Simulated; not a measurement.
# TmRh2Ge2, r2SCAN: a self-consistent calculation at fixed positions

Program: an electronic-structure code (development build), plane waves with its own PAW datasets. The cell matches entry 1538023 of the Crystallography Open Database, at 1.011 times its volume per atom.

## Input

Lengths are in Å, energies in eV and positions fractional. Keys for the starting density, mixing and convergence are left out.

```yaml
crystal:
  lattice:
    - [-2.03916676, 2.03916676, 5.08361312]
    - [2.03916676, -2.03916676, 5.08361312]
    - [2.03916676, 2.03916676, -5.08361312]
  atoms:
    - { symbol: Tm, position: [0.0, 0.0, 0.0] }
    - { symbol: Rh, position: [0.75, 0.25, 0.5] }
    - { symbol: Rh, position: [0.25, 0.75, 0.5] }
    - { symbol: Ge, position: [0.375, 0.375, 0.0] }
    - { symbol: Ge, position: [0.625, 0.625, 0.0] }
kpoints:
  mp_grid: { grid: [5, 5, 6], shift: [0.0, 0.0, 0.5] }
magnetization:
  spin_polarized: false
scf:
  occupations: { method: fermi_dirac }
hamiltonian:
  pseudopotentials: { kind: paw }
  xc: r2scan
basis:
  ecutwfc: 500
```

## Result

- Free energy: -34362.9032 eV per cell, -6872.5806 eV per atom (its zero depends on the PAW datasets)
- Energy extrapolated to zero smearing: -34362.7437 eV per cell
- Valence electrons: 85
- k-points at the start of the run: 75 (the crystal's symmetry wasn't imposed)
- Spin: not polarised

Electrons near each atom are the smooth valence density's integral over a sphere (radii in Å: Tm 1.40, Rh 1.40, Ge 1.40). The spheres may overlap, only waves up to 11 Å⁻¹ are summed, and the values aren't ionic charges.

| Atom | Electrons |
|---|---|
| Tm 1 | 20.89 |
| Rh 2 | 16.64 |
| Rh 3 | 16.64 |
| Ge 4 | 13.56 |
| Ge 5 | 13.56 |

Long-wave Fourier components of the smooth valence density, as its integral over the cell times exp(-iG·r), in electrons:

| h k l | d, Å | Re | Im |
|---|---|---|---|
| 1 1 -1 | 5.084 | -9.10 | 0.00 |
| 0 1 0 | 3.785 | 2.33 | 0.00 |
| 0 1 -1 | 3.785 | 2.33 | 0.00 |
| 1 0 0 | 3.785 | 2.33 | 0.00 |
| 1 0 -1 | 3.785 | 2.33 | 0.00 |
| 0 0 1 | 2.884 | 13.6 | 0.00 |
| 1 -1 0 | 2.884 | 13.6 | 0.00 |
| 1 2 -2 | 2.607 | 27.0 | 0.00 |
| 1 2 -1 | 2.607 | 27.0 | 0.00 |
| 2 1 -1 | 2.607 | 27.0 | 0.00 |
| 2 1 -2 | 2.607 | 27.0 | 0.00 |
| 2 2 -2 | 2.542 | 14.8 | 0.00 |
| 0 2 -1 | 2.508 | 32.1 | 0.00 |
| 1 1 0 | 2.508 | 32.1 | 0.00 |

This state isn't known to be the ground state.
